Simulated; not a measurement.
# Cu5Gd, PBE +U: a self-consistent calculation at fixed positions

Program: an electronic-structure code (development build), plane waves with its own PAW datasets. The cell is strained, with displaced atoms. It was generated, and needn't be a real material.

## Input

Lengths are in Å, energies in eV and positions fractional. Keys for the starting density, mixing and convergence are left out.

```yaml
crystal:
  lattice:
    - [5.073755, -0.040454, 0.021122]
    - [-2.571912, 4.454321, 0.018732]
    - [0.01737, 0.027816, 4.197007]
  atoms:
    - { symbol: Cu, position: [0.50475, 0.988086, 0.489556] }
    - { symbol: Cu, position: [0.475202, 0.477951, 0.558288] }
    - { symbol: Cu, position: [0.010844, 0.497591, 0.501054] }
    - { symbol: Cu, position: [0.301747, 0.646537, 0.025595] }
    - { symbol: Cu, position: [0.674608, 0.346272, 0.022255] }
    - { symbol: Gd, position: [0.004376, 0.004389, 0.002859] }
kpoints:
  mp_grid: { grid: [4, 4, 4], shift: [0.0, 0.5, 0.5] }
magnetization:
  spin_polarized: true
scf:
  occupations: { method: fermi_dirac }
hamiltonian:
  pseudopotentials: { kind: paw }
  xc: pbe
  hubbard:
    projectors: all-electron-ortho-atomic
    sites: [{ species: Gd, l: f, u_eff: 3.59 }]
basis:
  ecutwfc: 420
```

## Result

- Free energy: -42458.8230 eV per cell, -7076.4705 eV per atom (its zero depends on the PAW datasets)
- Energy extrapolated to zero smearing: -42458.7672 eV per cell
- Valence electrons: 113
- k-points at the start of the run: 32
- Spin: collinear
- Total spin moment of the cell: about 7.3 μB

Electrons near each atom are the smooth valence density's integral over a sphere (radii in Å: Cu 1.40, Gd 1.40). The spheres may overlap, only waves up to 11 Å⁻¹ are summed, and the values aren't ionic charges. The spin moments are the program's own, from other spheres that don't overlap.

| Atom | Electrons | Spin moment, μB |
|---|---|---|
| Cu 1 | 18.63 | 0.01 |
| Cu 2 | 18.64 | 0.01 |
| Cu 3 | 18.72 | 0.01 |
| Cu 4 | 18.69 | 0.00 |
| Cu 5 | 18.65 | 0.01 |
| Gd 6 | 15.63 | 7.05 |

Eigenvalues of the Hubbard occupation matrices (spin up; spin down):

- Gd 6 4f: 1.00 1.00 1.00 1.00 1.00 1.00 1.00; 0.00 0.01 0.01 0.01 0.01 0.01 0.01

Long-wave Fourier components of the smooth valence density, as its integral over the cell times exp(-iG·r), in electrons:

| h k l | d, Å | Re | Im |
|---|---|---|---|
| 1 -1 0 | 4.434 | -20.3 | 2.53 |
| 0 1 0 | 4.433 | -22.7 | -2.14 |
| 1 0 0 | 4.373 | -16.0 | -4.55 |
| 0 0 1 | 4.197 | -2.56 | -0.24 |
| 0 1 1 | 3.068 | 8.12 | -3.59 |
| 1 0 1 | 3.049 | 13.2 | -1.04 |
| 1 -1 1 | 3.049 | 11.1 | 4.43 |
| 1 -1 -1 | 3.047 | 10.8 | -12.1 |
| 0 1 -1 | 3.028 | 6.05 | 4.18 |
| 1 0 -1 | 3.007 | 12.2 | 4.24 |
| 1 -2 0 | 2.572 | 22.5 | 3.74 |
| 2 -1 0 | 2.537 | 21.8 | 1.01 |
| 1 1 0 | 2.536 | 20.7 | 6.02 |
| 2 -2 0 | 2.217 | 32.5 | -5.33 |

This state isn't known to be the ground state.
